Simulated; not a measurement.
# As4Yb4Ir4, a composed functional: a self-consistent calculation at fixed positions

Program: an electronic-structure code (development build), plane waves with its own PAW datasets. The cell is a known structure type with other elements put in, then strained and with its atoms displaced. It was generated, and needn't be a real material.

## Input

Lengths are in Å, energies in eV and positions fractional. Keys for the starting density, mixing and convergence are left out.

```yaml
crystal:
  lattice:
    - [6.880632, 0.020446, 0.019924]
    - [0.012692, 4.237739, 0.012221]
    - [0.022182, 0.021918, 7.597513]
  atoms:
    - { symbol: As, position: [0.1889, 0.288629, 0.101145] }
    - { symbol: As, position: [0.295668, 0.656424, 0.602633] }
    - { symbol: As, position: [0.698664, 0.263731, 0.373209] }
    - { symbol: As, position: [0.826822, 0.752686, 0.881907] }
    - { symbol: Yb, position: [0.984228, 0.244285, 0.700272] }
    - { symbol: Yb, position: [0.490726, 0.757603, 0.20711] }
    - { symbol: Yb, position: [0.477965, 0.233283, 0.830239] }
    - { symbol: Yb, position: [0.012623, 0.74761, 0.326676] }
    - { symbol: Ir, position: [0.363674, 0.232266, 0.456528] }
    - { symbol: Ir, position: [0.156756, 0.728128, 0.958379] }
    - { symbol: Ir, position: [0.839485, 0.240382, 0.073671] }
    - { symbol: Ir, position: [0.667368, 0.760866, 0.551117] }
kpoints:
  mp_grid: { grid: [3, 4, 3], shift: [0.0, 0.5, 0.0] }
magnetization:
  spin_polarized: false
scf:
  occupations: { method: methfessel_paxton, width: 0.205 }
  lower_state_search: "off"
hamiltonian:
  pseudopotentials: { kind: paw }
  xc: { exchange: { slater: 0.32, rpbe: 0.68 }, correlation: pbesol }
basis:
  ecutwfc: 420
```

## Result

- Free energy: -121558.9302 eV per cell, -10129.9108 eV per atom (its zero depends on the PAW datasets)
- Energy extrapolated to zero smearing: -121559.0337 eV per cell
- Valence electrons: 224
- k-points at the start of the run: 18
- Spin: not polarised

Electrons near each atom are the smooth valence density's integral over a sphere (radii in Å: As 1.40, Yb 1.40, Ir 1.40). The spheres may overlap, only waves up to 11 Å⁻¹ are summed, and the values aren't ionic charges.

| Atom | Electrons |
|---|---|
| As 1 | 14.78 |
| As 2 | 14.65 |
| As 3 | 14.58 |
| As 4 | 14.47 |
| Yb 5 | 22.22 |
| Yb 6 | 22.23 |
| Yb 7 | 22.15 |
| Yb 8 | 22.19 |
| Ir 9 | 16.32 |
| Ir 10 | 16.38 |
| Ir 11 | 16.15 |
| Ir 12 | 16.05 |

Long-wave Fourier components of the smooth valence density, as its integral over the cell times exp(-iG·r), in electrons:

| h k l | d, Å | Re | Im |
|---|---|---|---|
| 0 0 1 | 7.597 | -0.68 | -3.17 |
| 1 0 0 | 6.880 | 2.35 | -2.67 |
| 1 0 1 | 5.115 | 13.4 | 0.68 |
| 1 0 -1 | 5.085 | 11.5 | -7.58 |
| 0 1 0 | 4.238 | -5.74 | -1.52 |
| 0 0 2 | 3.799 | -6.53 | 6.85 |
| 0 1 1 | 3.710 | 26.0 | -6.58 |
| 0 1 -1 | 3.692 | -22.4 | -5.62 |
| 1 1 0 | 3.618 | -1.09 | 13.1 |
| 1 -1 0 | 3.599 | -4.90 | 5.27 |
| 2 0 0 | 3.440 | 20.9 | 9.68 |
| 1 0 2 | 3.334 | -14.0 | -8.52 |
| 1 0 -2 | 3.317 | 12.5 | -2.37 |
| 1 1 1 | 3.276 | -4.82 | -6.88 |

This state isn't known to be the ground state.
